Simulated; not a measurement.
# In2Ag4Ce2, PBE: a self-consistent calculation at fixed positions

Program: an electronic-structure code (development build), plane waves with its own PAW datasets. The cell matches entry 1509773 of the Crystallography Open Database, at 1.018 times its volume per atom.

## Input

Lengths are in Å, energies in eV and positions fractional. Keys for the starting density, mixing and convergence are left out.

```yaml
crystal:
  lattice:
    - [0.0, 3.57569895, 3.57569895]
    - [3.57569895, 0.0, 3.57569895]
    - [7.1513979, 7.1513979, 0.0]
  atoms:
    - { symbol: In, position: [0.5, 0.5, 0.25], spin: 0.0 }
    - { symbol: In, position: [0.5, 0.5, 0.75], spin: 0.0 }
    - { symbol: Ag, position: [0.25, 0.25, 0.125], spin: 0.0 }
    - { symbol: Ag, position: [0.25, 0.25, 0.625], spin: 0.0 }
    - { symbol: Ag, position: [0.75, 0.75, 0.375], spin: 0.0 }
    - { symbol: Ag, position: [0.75, 0.75, 0.875], spin: 0.0 }
    - { symbol: Ce, position: [0.0, 0.0, 0.0], spin: 1.0 }
    - { symbol: Ce, position: [0.0, 0.0, 0.5], spin: -1.0 }
kpoints:
  mp_grid: { grid: [4, 4, 2], shift: [0.0, 0.0, 0.0] }
magnetization:
  spin_polarized: true
scf:
  occupations: { method: fermi_dirac }
hamiltonian:
  pseudopotentials: { kind: paw }
  xc: pbe
basis:
  ecutwfc: 420
```

## Result

- Free energy: -54711.4162 eV per cell, -6838.9270 eV per atom (its zero depends on the PAW datasets)
- Energy extrapolated to zero smearing: -54711.1867 eV per cell
- Valence electrons: 126
- k-points at the start of the run: 20 (the crystal's symmetry wasn't imposed)
- Spin: collinear
- Total spin moment of the cell: about 0.0 μB

Electrons near each atom are the smooth valence density's integral over a sphere (radii in Å: In 1.40, Ag 1.40, Ce 1.40). The spheres may overlap, only waves up to 11 Å⁻¹ are summed, and the values aren't ionic charges. The spin moments are the program's own, from other spheres that don't overlap.

| Atom | Electrons | Spin moment, μB |
|---|---|---|
| In 1 | 11.43 | 0.00 |
| In 2 | 11.43 | 0.00 |
| Ag 3 | 18.09 | 0.01 |
| Ag 4 | 18.09 | -0.01 |
| Ag 5 | 18.09 | -0.01 |
| Ag 6 | 18.09 | 0.01 |
| Ce 7 | 9.33 | 0.74 |
| Ce 8 | 9.33 | -0.74 |

Long-wave Fourier components of the smooth valence density, as its integral over the cell times exp(-iG·r), in electrons:

| h k l | d, Å | Re | Im |
|---|---|---|---|
| 0 0 2 | 4.129 | -5.15 | 0.00 |
| 0 1 0 | 4.129 | -5.15 | 0.00 |
| 1 0 0 | 4.129 | -5.15 | 0.00 |
| 1 1 2 | 4.129 | -5.15 | 0.00 |
| 0 1 2 | 3.576 | -27.4 | 0.00 |
| 1 0 2 | 3.576 | -27.4 | 0.00 |
| 1 1 0 | 3.576 | -27.4 | 0.00 |
| 0 1 -2 | 2.528 | 62.8 | 0.00 |
| 1 0 -2 | 2.528 | 62.8 | 0.00 |
| 1 1 4 | 2.528 | 62.8 | 0.00 |
| 1 2 2 | 2.528 | 62.8 | 0.00 |
| 1 -1 0 | 2.528 | 62.8 | 0.00 |
| 2 1 2 | 2.528 | 62.8 | 0.00 |
| 0 1 4 | 2.156 | -6.32 | 0.00 |

This state isn't known to be the ground state. An open f shell has many self-consistent states, and a run often ends in a higher one.
